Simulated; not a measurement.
# Ag4Na2, a composed functional: a self-consistent calculation at fixed positions

Program: an electronic-structure code (development build), plane waves with its own PAW datasets. The cell is a known structure type with other elements put in, at an estimated volume, with no exact symmetry. It was generated, and needn't be a real material.

## Input

Lengths are in Å, energies in eV and positions fractional. Keys for the starting density, mixing and convergence are left out.

```yaml
crystal:
  lattice:
    - [0.00989982, 4.06155805, 4.15283246]
    - [4.02902096, 0.01985427, 4.142877]
    - [4.0663633, 4.08894594, -0.01748807]
  atoms:
    - { symbol: Ag, position: [0.634711, 0.61987, 0.641803] }
    - { symbol: Ag, position: [0.121851, 0.635423, 0.631639] }
    - { symbol: Ag, position: [0.604082, 0.648354, 0.100516] }
    - { symbol: Ag, position: [0.644237, 0.056238, 0.67374] }
    - { symbol: Na, position: [0.983667, 0.030296, 0.954232] }
    - { symbol: Na, position: [0.226762, 0.271262, 0.237358] }
kpoints:
  mp_grid: { grid: [4, 4, 4], shift: [0.5, 0.5, 0.5] }
magnetization:
  spin_polarized: false
scf:
  occupations: { method: fermi_dirac }
  lower_state_search: "off"
hamiltonian:
  pseudopotentials: { kind: paw }
  xc: { exchange: r2scan, correlation: pbe }
basis:
  ecutwfc: 500
```

## Result

- Free energy: -33390.7408 eV per cell, -5565.1235 eV per atom (its zero depends on the PAW datasets)
- Energy extrapolated to zero smearing: -33390.7154 eV per cell
- Valence electrons: 94
- k-points at the start of the run: 32
- Spin: not polarised

Electrons near each atom are the smooth valence density's integral over a sphere (radii in Å: Ag 1.40, Na 1.40). The spheres may overlap, only waves up to 11 Å⁻¹ are summed, and the values aren't ionic charges.

| Atom | Electrons |
|---|---|
| Ag 1 | 18.07 |
| Ag 2 | 18.06 |
| Ag 3 | 18.13 |
| Ag 4 | 18.18 |
| Na 5 | 8.25 |
| Na 6 | 8.22 |

Long-wave Fourier components of the smooth valence density, as its integral over the cell times exp(-iG·r), in electrons:

| h k l | d, Å | Re | Im |
|---|---|---|---|
| 0 0 1 | 4.752 | -7.34 | 23.5 |
| 1 1 1 | 4.725 | -13.6 | -15.5 |
| 1 0 0 | 4.708 | -12.8 | 16.3 |
| 0 1 0 | 4.693 | -10.2 | 21.1 |
| 1 1 0 | 4.157 | -4.64 | -1.47 |
| 1 0 1 | 4.065 | -13.0 | 2.12 |
| 0 1 1 | 4.043 | -4.71 | 1.12 |
| 0 1 -1 | 2.909 | 15.9 | -7.64 |
| 1 0 -1 | 2.908 | 12.8 | 1.58 |
| 2 1 1 | 2.904 | 12.4 | 8.58 |
| 1 2 1 | 2.888 | 14.2 | -6.13 |
| 1 1 2 | 2.883 | 12.4 | -1.67 |
| 1 -1 0 | 2.850 | 13.8 | 11.2 |
| 1 1 -1 | 2.503 | 21.6 | -19.7 |

This state isn't known to be the ground state.
